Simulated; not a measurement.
# As2Ir2La2, r2SCAN: a self-consistent calculation at fixed positions

Program: an electronic-structure code (development build), plane waves with its own PAW datasets. The cell is a known structure type with other elements put in, then strained and with its atoms displaced. It was generated, and needn't be a real material.

## Input

Lengths are in Å, energies in eV and positions fractional. Keys for the starting density, mixing and convergence are left out.

```yaml
crystal:
  lattice:
    - [-0.025267, 4.169589, 0.019999]
    - [4.263271, -0.025267, -0.012953]
    - [2.142127, 2.036456, -7.755586]
  atoms:
    - { symbol: As, position: [0.950227, 0.992269, 0.003959] }
    - { symbol: As, position: [0.781503, 0.210229, 0.508363] }
    - { symbol: Ir, position: [0.142059, 0.137254, 0.662244] }
    - { symbol: Ir, position: [0.912702, 0.43118, 0.163372] }
    - { symbol: La, position: [0.562026, 0.603397, 0.856308] }
    - { symbol: La, position: [0.320004, 0.849679, 0.336008] }
kpoints:
  mp_grid: { grid: [5, 5, 3], shift: [0.5, 0.0, 0.0] }
magnetization:
  spin_polarized: false
scf:
  occupations: { method: gaussian, width: 0.0133 }
  lower_state_search: "off"
hamiltonian:
  pseudopotentials: { kind: paw }
  xc: r2scan
basis:
  ecutwfc: 500
```

## Result

- Free energy: -46161.9402 eV per cell, -7693.6567 eV per atom (its zero depends on the PAW datasets)
- Energy extrapolated to zero smearing: -46161.9401 eV per cell
- Valence electrons: 86
- k-points at the start of the run: 38
- Spin: not polarised

Electrons near each atom are the smooth valence density's integral over a sphere (radii in Å: As 1.40, Ir 1.40, La 1.40). The spheres may overlap, only waves up to 11 Å⁻¹ are summed, and the values aren't ionic charges.

| Atom | Electrons |
|---|---|
| As 1 | 14.41 |
| As 2 | 14.58 |
| Ir 3 | 16.21 |
| Ir 4 | 16.09 |
| La 5 | 8.19 |
| La 6 | 8.17 |

Long-wave Fourier components of the smooth valence density, as its integral over the cell times exp(-iG·r), in electrons:

| h k l | d, Å | Re | Im |
|---|---|---|---|
| 0 0 1 | 7.759 | 0.90 | -0.34 |
| 0 1 1 | 4.117 | -0.66 | 24.1 |
| 0 1 0 | 4.104 | 10.3 | -17.3 |
| 1 0 0 | 4.036 | 24.2 | 8.85 |
| 1 0 1 | 4.017 | 15.2 | 0.05 |
| 0 0 2 | 3.879 | 7.94 | -13.1 |
| 0 1 2 | 3.299 | -4.26 | -5.86 |
| 0 1 -1 | 3.280 | -9.15 | 3.39 |
| 1 0 -1 | 3.261 | 0.92 | 7.31 |
| 1 0 2 | 3.231 | 7.27 | -4.40 |
| 1 -1 0 | 2.999 | 0.64 | 5.82 |
| 1 1 1 | 2.963 | -1.29 | 6.99 |
| 1 -1 -1 | 2.807 | 14.2 | -21.9 |
| 1 -1 1 | 2.787 | 9.91 | 19.4 |

This state isn't known to be the ground state.
